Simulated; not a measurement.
# FeAlF5, PBE with spin-orbit coupling: a self-consistent calculation at fixed positions

Program: an electronic-structure code (development build), plane waves with its own PAW datasets. The cell is strained, with displaced atoms. It was generated, and needn't be a real material.

## Input

Lengths are in Å, energies in eV and positions fractional. Keys for the starting density, mixing and convergence are left out.

```yaml
crystal:
  lattice:
    - [0.003486, 0.007643, 3.605535]
    - [3.775621, -3.117022, 1.799743]
    - [3.768985, 3.113249, -1.792464]
  atoms:
    - { symbol: Fe, position: [0.991872, 0.010191, 0.007938], spin: 4, spin_axis: [-0.99091, -0.05969, -0.12056] }
    - { symbol: Al, position: [0.980679, 0.508449, 0.486084] }
    - { symbol: F, position: [0.991218, 0.732824, 0.745004] }
    - { symbol: F, position: [0.987694, 0.236991, 0.261954] }
    - { symbol: F, position: [0.488998, 0.509168, 0.480343] }
    - { symbol: F, position: [0.703301, 0.791176, 0.197444] }
    - { symbol: F, position: [0.304802, 0.210791, 0.793201] }
kpoints:
  mp_grid: { grid: [6, 4, 4], shift: [0.5, 0.5, 0.0] }
magnetization:
  noncollinear: true
  spin_orbit: true
scf:
  occupations: { method: fermi_dirac }
hamiltonian:
  pseudopotentials: { kind: paw_fr }
  xc: pbe
basis:
  ecutwfc: 420
```

## Result

- Free energy: -9065.6521 eV per cell, -1295.0932 eV per atom (its zero depends on the PAW datasets)
- Energy extrapolated to zero smearing: -9065.6383 eV per cell
- Valence electrons: 54
- k-points at the start of the run: 96
- Spin: spinor wavefunctions
- Total spin moment of the cell: about (-4.0, -0.1, -0.1) μB

Electrons near each atom are the smooth valence density's integral over a sphere (radii in Å: Fe 1.40, Al 1.40, F 0.96). The spheres may overlap, only waves up to 11 Å⁻¹ are summed, and the values aren't ionic charges. The spin moments are the program's own, under a smooth weight round each atom that overlaps its neighbours', so an atom can show some of a neighbour's spin and they needn't add up to the total.

| Atom | Electrons | Spin moment (x, y, z), μB |
|---|---|---|
| Fe 1 | 15.42 | -3.47, -0.07, -0.11 |
| Al 2 | 4.33 | -0.03, 0.00, 0.00 |
| F 3 | 6.76 | -0.17, 0.00, -0.01 |
| F 4 | 6.79 | -0.36, -0.01, -0.01 |
| F 5 | 6.83 | -0.01, 0.00, 0.00 |
| F 6 | 6.78 | -0.17, 0.00, -0.01 |
| F 7 | 6.74 | -0.17, 0.00, -0.01 |

Long-wave Fourier components of the smooth valence density, as its integral over the cell times exp(-iG·r), in electrons:

| h k l | d, Å | Re | Im |
|---|---|---|---|
| 0 1 0 | 4.810 | 8.82 | -0.43 |
| 0 0 1 | 4.805 | 8.95 | -1.40 |
| 0 1 1 | 3.772 | 19.2 | -1.63 |
| 1 1 0 | 3.256 | 5.52 | 0.24 |
| 1 0 -1 | 3.251 | 4.74 | 1.39 |
| 1 0 0 | 3.127 | 14.0 | 1.10 |
| 0 1 -1 | 3.119 | 18.9 | 0.39 |
| 1 1 -1 | 3.116 | 14.7 | 3.25 |
| 1 1 1 | 2.409 | -7.58 | -2.58 |
| 1 -1 -1 | 2.406 | -6.93 | 1.86 |
| 0 2 0 | 2.405 | -3.10 | -3.54 |
| 1 2 0 | 2.405 | -5.76 | -2.91 |
| 0 0 2 | 2.402 | -2.79 | 0.14 |
| 1 0 -2 | 2.400 | -6.82 | 1.55 |

This state isn't known to be the ground state.
